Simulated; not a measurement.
# Pb2, r2SCAN: a self-consistent calculation at fixed positions

Program: an electronic-structure code (development build), plane waves with its own PAW datasets. The cell is a known structure type with other elements put in, then strained and with its atoms displaced. It was generated, and needn't be a real material.

## Input

Lengths are in Å, energies in eV and positions fractional. Keys for the starting density, mixing and convergence are left out.

```yaml
crystal:
  lattice:
    - [2.230025, 3.865317, -0.026013]
    - [-2.250987, 3.877419, -0.00954]
    - [-0.007341, -2.598762, 3.88993]
  atoms:
    - { symbol: Pb, position: [0.202756, 0.183356, 0.602181] }
    - { symbol: Pb, position: [0.807279, 0.730743, 0.303087] }
kpoints:
  mp_grid: { grid: [5, 5, 5], shift: [0.0, 0.0, 0.5] }
magnetization:
  spin_polarized: false
scf:
  occupations: { method: fermi_dirac }
  lower_state_search: "off"
hamiltonian:
  pseudopotentials: { kind: paw }
  xc: r2scan
basis:
  ecutwfc: 500
```

## Result

- Free energy: -23840.6628 eV per cell, -11920.3314 eV per atom (its zero depends on the PAW datasets)
- Energy extrapolated to zero smearing: -23840.6336 eV per cell
- Valence electrons: 28
- k-points at the start of the run: 63
- Spin: not polarised

Electrons near each atom are the smooth valence density's integral over a sphere (radii in Å: Pb 1.40). The spheres may overlap, only waves up to 11 Å⁻¹ are summed, and the values aren't ionic charges.

| Atom | Electrons |
|---|---|
| Pb 1 | 12.13 |
| Pb 2 | 12.13 |

Long-wave Fourier components of the smooth valence density, as its integral over the cell times exp(-iG·r), in electrons:

| h k l | d, Å | Re | Im |
|---|---|---|---|
| 0 0 1 | 3.878 | -10.6 | -3.24 |
| 0 1 0 | 3.689 | 2.57 | 0.71 |
| 1 1 -1 | 3.683 | 2.75 | -0.16 |
| 1 0 0 | 3.659 | 5.77 | -0.18 |
| 1 0 -1 | 3.238 | -14.6 | 4.98 |
| 0 1 -1 | 3.229 | -14.2 | 0.40 |
| 1 1 0 | 3.209 | -13.8 | -3.35 |
| 1 1 -2 | 2.336 | 7.28 | -2.71 |
| 0 1 1 | 2.331 | 6.56 | 4.18 |
| 1 0 1 | 2.313 | 6.01 | 1.64 |
| 1 2 -1 | 2.242 | 9.94 | 2.12 |
| 1 -1 0 | 2.240 | 9.61 | -2.99 |
| 2 1 -1 | 2.231 | 9.97 | -0.91 |
| 1 0 -2 | 2.004 | 5.64 | -4.09 |

This state isn't known to be the ground state.
